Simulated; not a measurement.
# OsS2, a composed functional: a self-consistent calculation at fixed positions

Program: an electronic-structure code (development build), plane waves with its own PAW datasets. The cell is a known structure type with other elements put in, at an estimated volume. It was generated, and needn't be a real material.

## Input

Lengths are in Å, energies in eV and positions fractional. Keys for the starting density, mixing and convergence are left out.

```yaml
crystal:
  lattice:
    - [0.0, 2.98761, 2.98761]
    - [2.98761, 0.0, 2.98761]
    - [2.98761, 2.98761, 0.0]
  atoms:
    - { symbol: Os, position: [0.0, 0.0, 0.0] }
    - { symbol: S, position: [0.25, 0.25, 0.25] }
    - { symbol: S, position: [0.75, 0.75, 0.75] }
kpoints:
  mp_grid: { grid: [5, 5, 5], shift: [0.0, 0.0, 0.0] }
magnetization:
  spin_polarized: false
scf:
  occupations: { method: fermi_dirac }
  lower_state_search: "off"
hamiltonian:
  pseudopotentials: { kind: paw }
  xc:
    exchange: { pbe: { weight: 1.0, kappa: 1.25, mu: 0.1101 } }
    correlation: pbesol
basis:
  ecutwfc: 420
```

## Result

- Free energy: -12997.3467 eV per cell, -4332.4489 eV per atom (its zero depends on the PAW datasets)
- Energy extrapolated to zero smearing: -12997.3293 eV per cell
- Valence electrons: 28
- k-points at the start of the run: 10
- Spin: not polarised

Electrons near each atom are the smooth valence density's integral over a sphere (radii in Å: Os 1.40, S 1.32). The spheres may overlap, only waves up to 11 Å⁻¹ are summed, and the values aren't ionic charges.

| Atom | Electrons |
|---|---|
| Os 1 | 14.64 |
| S 2 | 5.26 |
| S 3 | 5.26 |

Long-wave Fourier components of the smooth valence density, as the integral over the cell of the density times exp(-iG·r), in electrons:

| h k l | d, Å | Re | Im |
|---|---|---|---|
| 1 1 1 | 3.450 | 10.3 | 0.00 |
| 0 0 1 | 3.450 | 10.3 | 0.00 |
| 0 1 0 | 3.450 | 10.3 | 0.00 |
| 1 0 0 | 3.450 | 10.3 | 0.00 |
| 0 1 1 | 2.988 | 3.96 | 0.00 |
| 1 0 1 | 2.988 | 3.96 | 0.00 |
| 1 1 0 | 2.988 | 3.96 | 0.00 |
| 1 1 2 | 2.113 | 7.58 | 0.00 |
| 1 2 1 | 2.113 | 7.58 | 0.00 |
| 1 -1 0 | 2.113 | 7.58 | 0.00 |
| 2 1 1 | 2.113 | 7.58 | 0.00 |
| 0 1 -1 | 2.113 | 7.58 | 0.00 |
| 1 0 -1 | 2.113 | 7.58 | 0.00 |
| 2 2 1 | 1.802 | 4.04 | 0.00 |

This state isn't known to be the ground state.
